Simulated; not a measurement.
# O8H2Na4, a composed functional: a self-consistent calculation at fixed positions

Program: an electronic-structure code (development build), plane waves with its own PAW datasets. The cell is a known structure type with other elements put in, at an estimated volume. It was generated, and needn't be a real material.

## Input

Lengths are in Å, energies in eV and positions fractional. Keys for the starting density, mixing and convergence are left out.

```yaml
crystal:
  lattice:
    - [0.0, 4.350509, 4.350509]
    - [4.350509, 0.0, 4.350509]
    - [4.350509, 4.350509, 0.0]
  atoms:
    - { symbol: O, position: [0.26225, 0.26225, 0.26225] }
    - { symbol: O, position: [0.28674, 0.73775, 0.73775] }
    - { symbol: O, position: [0.26225, 0.26225, 0.71326] }
    - { symbol: O, position: [0.73775, 0.28674, 0.73775] }
    - { symbol: O, position: [0.71326, 0.26225, 0.26225] }
    - { symbol: O, position: [0.73775, 0.73775, 0.73775] }
    - { symbol: O, position: [0.26225, 0.71326, 0.26225] }
    - { symbol: O, position: [0.73775, 0.73775, 0.28674] }
    - { symbol: H, position: [0.375, 0.375, 0.375] }
    - { symbol: H, position: [0.625, 0.625, 0.625] }
    - { symbol: Na, position: [0.0, 0.0, 0.0] }
    - { symbol: Na, position: [0.5, 0.0, 0.0] }
    - { symbol: Na, position: [0.0, 0.0, 0.5] }
    - { symbol: Na, position: [0.0, 0.5, 0.0] }
kpoints:
  mp_grid: { grid: [4, 4, 4], shift: [0.0, 0.0, 0.0] }
magnetization:
  spin_polarized: false
scf:
  occupations: { method: fermi_dirac }
  lower_state_search: "off"
hamiltonian:
  pseudopotentials: { kind: paw }
  xc: { exchange: r2scan, correlation: pbesol }
basis:
  ecutwfc: 500
```

## Result

- Free energy: -10522.2781 eV per cell, -751.5913 eV per atom (its zero depends on the PAW datasets)
- Energy extrapolated to zero smearing: -10521.7867 eV per cell
- Valence electrons: 86
- k-points at the start of the run: 8
- Spin: not polarised

Electrons near each atom are the smooth valence density's integral over a sphere (radii in Å: O 0.95, H 0.66, Na 1.40). The spheres may overlap, only waves up to 11 Å⁻¹ are summed, and the values aren't ionic charges.

| Atom | Electrons |
|---|---|
| O 1 | 5.30 |
| O 2 | 5.30 |
| O 3 | 5.30 |
| O 4 | 5.30 |
| O 5 | 5.30 |
| O 6 | 5.30 |
| O 7 | 5.30 |
| O 8 | 5.30 |
| H 9 | 0.36 |
| H 10 | 0.36 |
| Na 11 | 8.57 |
| Na 12 | 8.57 |
| Na 13 | 8.57 |
| Na 14 | 8.57 |

Long-wave Fourier components of the smooth valence density, as its integral over the cell times exp(-iG·r), in electrons:

| h k l | d, Å | Re | Im |
|---|---|---|---|
| 0 0 1 | 5.024 | 9.56 | 0.00 |
| 0 1 0 | 5.024 | 9.56 | 0.00 |
| 1 0 0 | 5.024 | 9.56 | 0.00 |
| 1 1 1 | 5.024 | -9.56 | 0.00 |
| 0 1 -1 | 3.076 | 1.73 | 0.00 |
| 1 0 -1 | 3.076 | 1.73 | 0.00 |
| 1 1 2 | 3.076 | -1.73 | 0.00 |
| 1 2 1 | 3.076 | -1.73 | 0.00 |
| 1 -1 0 | 3.076 | 1.73 | 0.00 |
| 2 1 1 | 3.076 | -1.73 | 0.00 |
| 0 1 2 | 2.623 | 14.3 | 0.00 |
| 0 2 1 | 2.623 | 14.3 | 0.00 |
| 1 0 2 | 2.623 | 14.3 | 0.00 |
| 1 1 -1 | 2.623 | -14.3 | 0.00 |

This state isn't known to be the ground state.
